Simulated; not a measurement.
# Ge4Hf4O16B, PBE: a self-consistent calculation at fixed positions

Program: an electronic-structure code (development build), plane waves with its own PAW datasets. The cell is a crystal's, with a point defect. It was generated, and needn't be a real material.

## Input

Lengths are in Å, energies in eV and positions fractional. Keys for the starting density, mixing and convergence are left out.

```yaml
crystal:
  lattice:
    - [-2.489574, 7.475893, 5.696604]
    - [4.811794, 0.02416, -0.111087]
    - [2.537895, 2.334439, -5.455334]
  atoms:
    - { symbol: Ge, position: [0.993649, 0.001198, 0.991107] }
    - { symbol: Ge, position: [0.491215, 0.986075, 0.493769] }
    - { symbol: Ge, position: [0.37697, 0.250315, 0.877247] }
    - { symbol: Ge, position: [0.878988, 0.22237, 0.407044] }
    - { symbol: Hf, position: [0.248519, 0.468352, 0.249719] }
    - { symbol: Hf, position: [0.755752, 0.481642, 0.75975] }
    - { symbol: Hf, position: [0.130612, 0.772973, 0.59462] }
    - { symbol: Hf, position: [0.63249, 0.749568, 0.098638] }
    - { symbol: O, position: [0.125752, 0.352392, 0.934391] }
    - { symbol: O, position: [0.633807, 0.321381, 0.484167] }
    - { symbol: O, position: [0.046994, 0.157423, 0.375558] }
    - { symbol: O, position: [0.543134, 0.142624, 0.888114] }
    - { symbol: O, position: [0.460943, 0.799248, 0.287089] }
    - { symbol: O, position: [0.948257, 0.782994, 0.799472] }
    - { symbol: O, position: [0.292516, 0.524593, 0.629494] }
    - { symbol: O, position: [0.796135, 0.498737, 0.151622] }
    - { symbol: O, position: [0.247227, 0.923521, 0.887303] }
    - { symbol: O, position: [0.744335, 0.897912, 0.399087] }
    - { symbol: O, position: [0.318778, 0.085313, 0.506128] }
    - { symbol: O, position: [0.833047, 0.104011, 0.991088] }
    - { symbol: O, position: [0.423647, 0.442574, 0.077718] }
    - { symbol: O, position: [0.919661, 0.435424, 0.600314] }
    - { symbol: O, position: [0.10811, 0.77068, 0.284308] }
    - { symbol: O, position: [0.580468, 0.724062, 0.750815] }
    - { symbol: B, position: [0.216066, 0.011774, 0.061992] }
kpoints:
  mp_grid: { grid: [2, 4, 3], shift: [0.0, 0.5, 0.5] }
magnetization:
  spin_polarized: false
scf:
  occupations: { method: methfessel_paxton, width: 0.0405 }
  lower_state_search: "off"
hamiltonian:
  pseudopotentials: { kind: paw }
  xc: pbe
total_charge: 1
basis:
  ecutwfc: 420
```

## Result

- Free energy: -89324.9689 eV per cell, -3572.9988 eV per atom (its zero depends on the PAW datasets)
- Energy extrapolated to zero smearing: -89324.9691 eV per cell
- Valence electrons: 258
- k-points at the start of the run: 12
- Spin: not polarised

Electrons near each atom are the smooth valence density's integral over a sphere (radii in Å: Ge 1.40, Hf 1.40, O 0.95, B 1.15). The spheres may overlap, only waves up to 11 Å⁻¹ are summed, and the values aren't ionic charges.

| Atom | Electrons |
|---|---|
| Ge 1 | 14.51 |
| Ge 2 | 14.31 |
| Ge 3 | 15.17 |
| Ge 4 | 14.63 |
| Hf 5 | 24.00 |
| Hf 6 | 24.15 |
| Hf 7 | 24.44 |
| Hf 8 | 24.01 |
| O 9 | 5.77 |
| O 10 | 5.73 |
| O 11 | 5.82 |
| O 12 | 5.80 |
| O 13 | 5.70 |
| O 14 | 5.75 |
| O 15 | 5.83 |
| O 16 | 5.81 |
| O 17 | 5.93 |
| O 18 | 5.77 |
| O 19 | 5.83 |
| O 20 | 5.86 |
| O 21 | 5.78 |
| O 22 | 5.75 |
| O 23 | 5.79 |
| O 24 | 5.82 |
| B 25 | 3.49 |

Long-wave Fourier components of the smooth valence density, as its integral over the cell times exp(-iG·r), in electrons:

| h k l | d, Å | Re | Im |
|---|---|---|---|
| 1 0 0 | 9.107 | 1.73 | -3.08 |
| 0 0 1 | 5.706 | 0.29 | 2.88 |
| 1 0 -1 | 5.451 | -0.28 | 7.12 |
| 2 0 0 | 4.554 | -22.7 | -14.5 |
| 1 -1 -1 | 4.475 | -10.8 | 24.6 |
| 1 0 1 | 4.391 | -25.1 | 19.9 |
| 0 1 0 | 4.327 | -11.3 | 12.9 |
| 0 1 1 | 4.269 | -2.63 | -4.28 |
| 1 -1 0 | 4.167 | 3.79 | -1.89 |
| 2 0 -1 | 4.058 | 4.04 | -1.39 |
| 2 -1 -1 | 3.804 | -0.90 | 1.94 |
| 1 1 0 | 3.693 | 1.54 | -6.60 |
| 1 1 1 | 3.452 | -2.98 | 2.20 |
| 2 -1 0 | 3.412 | -2.97 | -7.56 |

This state isn't known to be the ground state.
